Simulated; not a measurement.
# Na4Sr2Ge8, a composed functional: a self-consistent calculation at fixed positions

Program: an electronic-structure code (development build), plane waves with its own PAW datasets. The cell is a known structure type with other elements put in, then strained and with its atoms displaced. It was generated, and needn't be a real material.

## Input

Lengths are in Å, energies in eV and positions fractional. Keys for the starting density, mixing and convergence are left out.

```yaml
crystal:
  lattice:
    - [-0.025927, 6.273848, 0.052799]
    - [8.981708, -3.173703, 0.015449]
    - [0.40167, -0.05408, -6.117358]
  atoms:
    - { symbol: Na, position: [0.195364, 0.599114, 0.202811] }
    - { symbol: Na, position: [0.608539, 0.40598, 0.320223] }
    - { symbol: Na, position: [0.824332, 0.400681, 0.760339] }
    - { symbol: Na, position: [0.399824, 0.608877, 0.706982] }
    - { symbol: Sr, position: [0.756362, 0.976755, 0.751959] }
    - { symbol: Sr, position: [0.234012, 0.01086, 0.258358] }
    - { symbol: Ge, position: [0.225144, 0.847329, 0.773773] }
    - { symbol: Ge, position: [0.361474, 0.128813, 0.725439] }
    - { symbol: Ge, position: [0.78642, 0.148789, 0.245666] }
    - { symbol: Ge, position: [0.585406, 0.837187, 0.2564] }
    - { symbol: Ge, position: [0.828541, 0.680598, 0.035183] }
    - { symbol: Ge, position: [0.135915, 0.307067, 0.47026] }
    - { symbol: Ge, position: [0.184602, 0.314324, 0.986928] }
    - { symbol: Ge, position: [0.881028, 0.705432, 0.53714] }
kpoints:
  mp_grid: { grid: [3, 2, 3], shift: [0.5, 0.5, 0.0] }
magnetization:
  spin_polarized: false
scf:
  occupations: { method: fermi_dirac }
  lower_state_search: "off"
hamiltonian:
  pseudopotentials: { kind: paw }
  xc:
    exchange: { pbe: { weight: 1.0, kappa: 1.219, mu: 0.1292 } }
    correlation: { pbe: { weight: 1.0, beta: 0.0442 } }
basis:
  ecutwfc: 420
```

## Result

- Free energy: -46978.4565 eV per cell, -3355.6040 eV per atom (its zero depends on the PAW datasets)
- Energy extrapolated to zero smearing: -46978.4215 eV per cell
- Valence electrons: 168
- k-points at the start of the run: 9
- Spin: not polarised

Electrons near each atom are the smooth valence density's integral over a sphere (radii in Å: Na 1.40, Sr 1.40, Ge 1.40). The spheres may overlap, only waves up to 11 Å⁻¹ are summed, and the values aren't ionic charges.

| Atom | Electrons |
|---|---|
| Na 1 | 8.35 |
| Na 2 | 8.29 |
| Na 3 | 8.29 |
| Na 4 | 8.30 |
| Sr 5 | 8.04 |
| Sr 6 | 8.05 |
| Ge 7 | 12.89 |
| Ge 8 | 12.79 |
| Ge 9 | 12.76 |
| Ge 10 | 12.70 |
| Ge 11 | 12.68 |
| Ge 12 | 12.76 |
| Ge 13 | 12.67 |
| Ge 14 | 12.78 |

Long-wave Fourier components of the smooth valence density, as its integral over the cell times exp(-iG·r), in electrons:

| h k l | d, Å | Re | Im |
|---|---|---|---|
| 0 1 0 | 8.952 | 2.60 | 3.38 |
| 0 0 1 | 6.119 | -3.06 | -0.60 |
| 1 -1 0 | 5.933 | 5.15 | 0.72 |
| 1 0 0 | 5.907 | 8.95 | -4.72 |
| 0 1 1 | 5.201 | -4.17 | 5.30 |
| 0 1 -1 | 4.914 | 2.55 | 1.03 |
| 0 2 0 | 4.476 | -25.2 | 0.06 |
| 1 -2 0 | 4.339 | -24.7 | 0.74 |
| 1 -1 -1 | 4.339 | -23.3 | 3.12 |
| 1 1 0 | 4.309 | -26.5 | -5.39 |
| 1 0 1 | 4.258 | 19.8 | -0.61 |
| 1 0 -1 | 4.241 | -17.4 | -3.43 |
| 1 -1 1 | 4.184 | 20.7 | 1.47 |
| 0 2 1 | 3.722 | -1.51 | 1.50 |

This state isn't known to be the ground state.
